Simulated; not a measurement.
# In4Ce4Se4, PBE: a self-consistent calculation at fixed positions

Program: an electronic-structure code (development build), plane waves with its own PAW datasets. The cell is a known structure type with other elements put in, at an estimated volume. It was generated, and needn't be a real material.

## Input

Lengths are in Å, energies in eV and positions fractional. Keys for the starting density, mixing and convergence are left out.

```yaml
crystal:
  lattice:
    - [18.338703, 0.0, 0.0]
    - [0.0, 4.191616, 0.0]
    - [0.0, 0.0, 4.2051]
  atoms:
    - { symbol: In, position: [0.50068, 0.75, 0.2341] }
    - { symbol: In, position: [0.99932, 0.25, 0.7341] }
    - { symbol: In, position: [0.00068, 0.75, 0.2659] }
    - { symbol: In, position: [0.49932, 0.25, 0.7659] }
    - { symbol: Ce, position: [0.36143, 0.25, 0.2639] }
    - { symbol: Ce, position: [0.13857, 0.75, 0.7639] }
    - { symbol: Ce, position: [0.86143, 0.25, 0.2361] }
    - { symbol: Ce, position: [0.63857, 0.75, 0.7361] }
    - { symbol: Se, position: [0.18658, 0.25, 0.2639] }
    - { symbol: Se, position: [0.31342, 0.75, 0.7639] }
    - { symbol: Se, position: [0.68658, 0.25, 0.2361] }
    - { symbol: Se, position: [0.81342, 0.75, 0.7361] }
kpoints:
  mp_grid: { grid: [1, 4, 4], shift: [0.0, 0.5, 0.5] }
magnetization:
  spin_polarized: false
scf:
  occupations: { method: cold, width: 0.1822 }
  lower_state_search: "off"
hamiltonian:
  pseudopotentials: { kind: paw }
  xc: pbe
basis:
  ecutwfc: 420
```

## Result

- Free energy: -70581.9593 eV per cell, -5881.8299 eV per atom (its zero depends on the PAW datasets)
- Energy extrapolated to zero smearing: -70581.9238 eV per cell
- Valence electrons: 164
- k-points at the start of the run: 4
- Spin: not polarised

Electrons near each atom are the smooth valence density's integral over a sphere (radii in Å: In 1.40, Ce 1.40, Se 1.40). The spheres may overlap, only waves up to 11 Å⁻¹ are summed, and the values aren't ionic charges.

| Atom | Electrons |
|---|---|
| In 1 | 11.58 |
| In 2 | 11.58 |
| In 3 | 11.58 |
| In 4 | 11.58 |
| Ce 5 | 9.28 |
| Ce 6 | 9.28 |
| Ce 7 | 9.28 |
| Ce 8 | 9.28 |
| Se 9 | 15.02 |
| Se 10 | 15.02 |
| Se 11 | 15.02 |
| Se 12 | 15.02 |

Long-wave Fourier components of the smooth valence density, as its integral over the cell times exp(-iG·r), in electrons:

| h k l | d, Å | Re | Im |
|---|---|---|---|
| 2 0 0 | 9.169 | -1.34 | 0.00 |
| 4 0 0 | 4.585 | 10.1 | 0.00 |
| 1 0 1 | 4.099 | -4.01 | 0.00 |
| 1 0 -1 | 4.099 | -4.01 | 0.00 |
| 2 0 1 | 3.822 | -11.0 | 0.00 |
| 2 0 -1 | 3.822 | 11.0 | 0.00 |
| 2 1 0 | 3.812 | -10.4 | 0.00 |
| 2 -1 0 | 3.812 | 10.4 | 0.00 |
| 3 0 1 | 3.465 | -1.21 | 0.00 |
| 3 0 -1 | 3.465 | -1.21 | 0.00 |
| 4 0 1 | 3.099 | 37.6 | 0.00 |
| 4 0 -1 | 3.099 | -37.6 | 0.00 |
| 4 1 0 | 3.094 | 38.7 | 0.00 |
| 4 -1 0 | 3.094 | -38.7 | 0.00 |

This state isn't known to be the ground state.
